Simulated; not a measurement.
# Na2Ge2Au2, PBE with spin-orbit coupling: a self-consistent calculation at fixed positions

Program: an electronic-structure code (development build), plane waves with its own PAW datasets. The cell is strained, with displaced atoms. It was generated, and needn't be a real material.

## Input

Lengths are in Å, energies in eV and positions fractional. Keys for the starting density, mixing and convergence are left out.

```yaml
crystal:
  lattice:
    - [-2.305455, 3.587828, 3.830111]
    - [4.465093, -0.047043, -0.040408]
    - [2.228455, 3.552783, -3.841642]
  atoms:
    - { symbol: Na, position: [0.597089, 0.52297, 0.463764] }
    - { symbol: Na, position: [0.241001, 0.726611, 0.844073] }
    - { symbol: Ge, position: [0.643357, 0.367191, 0.932762] }
    - { symbol: Ge, position: [0.032996, 0.39749, 0.392548] }
    - { symbol: Au, position: [0.217014, 0.976148, 0.210594] }
    - { symbol: Au, position: [0.73364, 0.926841, 0.817984] }
kpoints:
  mp_grid: { grid: [4, 5, 4], shift: [0.0, 0.5, 0.0] }
magnetization:
  noncollinear: true
  spin_orbit: true
scf:
  occupations: { method: fermi_dirac }
hamiltonian:
  pseudopotentials: { kind: paw_fr }
  xc: pbe
basis:
  ecutwfc: 420
```

## Result

- Free energy: -37936.0830 eV per cell, -6322.6805 eV per atom (its zero depends on the PAW datasets)
- Energy extrapolated to zero smearing: -37936.0505 eV per cell
- Valence electrons: 84
- k-points at the start of the run: 42
- Spin: spinor wavefunctions, with every site's spin moment under 0.01 μB

Electrons near each atom are the smooth valence density's integral over a sphere (radii in Å: Na 1.40, Ge 1.40, Au 1.40). The spheres may overlap, only waves up to 11 Å⁻¹ are summed, and the values aren't ionic charges.

| Atom | Electrons |
|---|---|
| Na 1 | 8.45 |
| Na 2 | 8.49 |
| Ge 3 | 13.32 |
| Ge 4 | 12.99 |
| Au 5 | 17.97 |
| Au 6 | 18.11 |

Long-wave Fourier components of the smooth valence density, as its integral over the cell times exp(-iG·r), in electrons:

| h k l | d, Å | Re | Im |
|---|---|---|---|
| 0 0 1 | 5.222 | 8.89 | 1.23 |
| 1 0 0 | 5.204 | -0.09 | 3.92 |
| 1 -1 -1 | 3.884 | 13.2 | -10.7 |
| 0 1 0 | 3.823 | 2.09 | 1.97 |
| 1 -1 0 | 3.822 | -4.07 | -6.02 |
| 1 0 -1 | 3.815 | 15.5 | 15.7 |
| 0 1 1 | 3.749 | 4.87 | 4.92 |
| 1 0 1 | 3.570 | -30.8 | -7.82 |
| 2 -1 -1 | 2.719 | 13.0 | -11.1 |
| 1 -1 -2 | 2.697 | 13.9 | 3.35 |
| 0 1 -1 | 2.682 | 20.4 | 1.96 |
| 1 1 0 | 2.652 | 9.71 | -8.40 |
| 2 -1 0 | 2.651 | -19.3 | 23.9 |
| 1 -1 1 | 2.635 | -16.1 | -9.31 |

This state isn't known to be the ground state.
